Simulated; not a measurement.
# CuF, a composed functional: a self-consistent calculation at fixed positions

Program: an electronic-structure code (development build), plane waves with its own PAW datasets. The cell is a known structure type with other elements put in, at an estimated volume. It was generated, and needn't be a real material.

## Input

Lengths are in Å, energies in eV and positions fractional. Keys for the starting density, mixing and convergence are left out.

```yaml
crystal:
  lattice:
    - [0.0, 2.2364404, 2.2364404]
    - [2.2364404, 0.0, 2.2364404]
    - [2.2364404, 2.2364404, 0.0]
  atoms:
    - { symbol: Cu, position: [0.25, 0.25, 0.25], spin: 1.0 }
    - { symbol: F, position: [0.0, 0.0, 0.0] }
kpoints:
  mp_grid: { grid: [4, 4, 4], shift: [0, 0, 0] }
magnetization:
  spin_polarized: true
scf:
  occupations: { method: fermi_dirac }
hamiltonian:
  pseudopotentials: { kind: paw }
  xc: { preset: r2scan0, exx: 0.182 }
basis:
  ecutwfc: 500
```

## Result

The hybrid ran on the mesh above. Its free energy and density were then corrected to a 7×7×7 mesh, by adding the change that an r2SCAN run showed between the two meshes.

- Free energy: -7437.9950 eV per cell, -3718.9975 eV per atom (its zero depends on the PAW datasets)
- Valence electrons: 26
- Spin: collinear
- Total spin moment of the cell: about 0.0 μB

Electrons near each atom are the smooth valence density's integral over a sphere (radii in Å: Cu 1.40, F 0.96). The spheres may overlap, only waves up to 11 Å⁻¹ are summed, and the values aren't ionic charges. The spin moments are the program's own, from other spheres that don't overlap.

| Atom | Electrons | Spin moment, μB |
|---|---|---|
| Cu 1 | 19.19 | -0.02 |
| F 2 | 6.85 | 0.00 |

Long-wave Fourier components of the smooth valence density, as its integral over the cell times exp(-iG·r), in electrons:

| h k l | d, Å | Re | Im |
|---|---|---|---|
| 0 0 1 | 2.582 | 4.99 | -13.7 |
| 0 1 0 | 2.582 | 4.99 | -13.7 |
| 1 0 0 | 2.582 | 4.99 | -13.7 |
| 1 1 1 | 2.582 | 4.99 | 13.7 |
| 0 1 1 | 2.236 | -8.08 | 0.00 |
| 1 0 1 | 2.236 | -8.08 | 0.00 |
| 1 1 0 | 2.236 | -8.08 | 0.00 |
| 0 1 -1 | 1.581 | 12.3 | 0.00 |
| 1 0 -1 | 1.581 | 12.3 | 0.00 |
| 1 1 2 | 1.581 | 12.3 | 0.00 |
| 1 2 1 | 1.581 | 12.3 | 0.00 |
| 1 -1 0 | 1.581 | 12.3 | 0.00 |
| 2 1 1 | 1.581 | 12.3 | 0.00 |
| 0 1 2 | 1.349 | 2.19 | 7.64 |

This state isn't known to be the ground state.
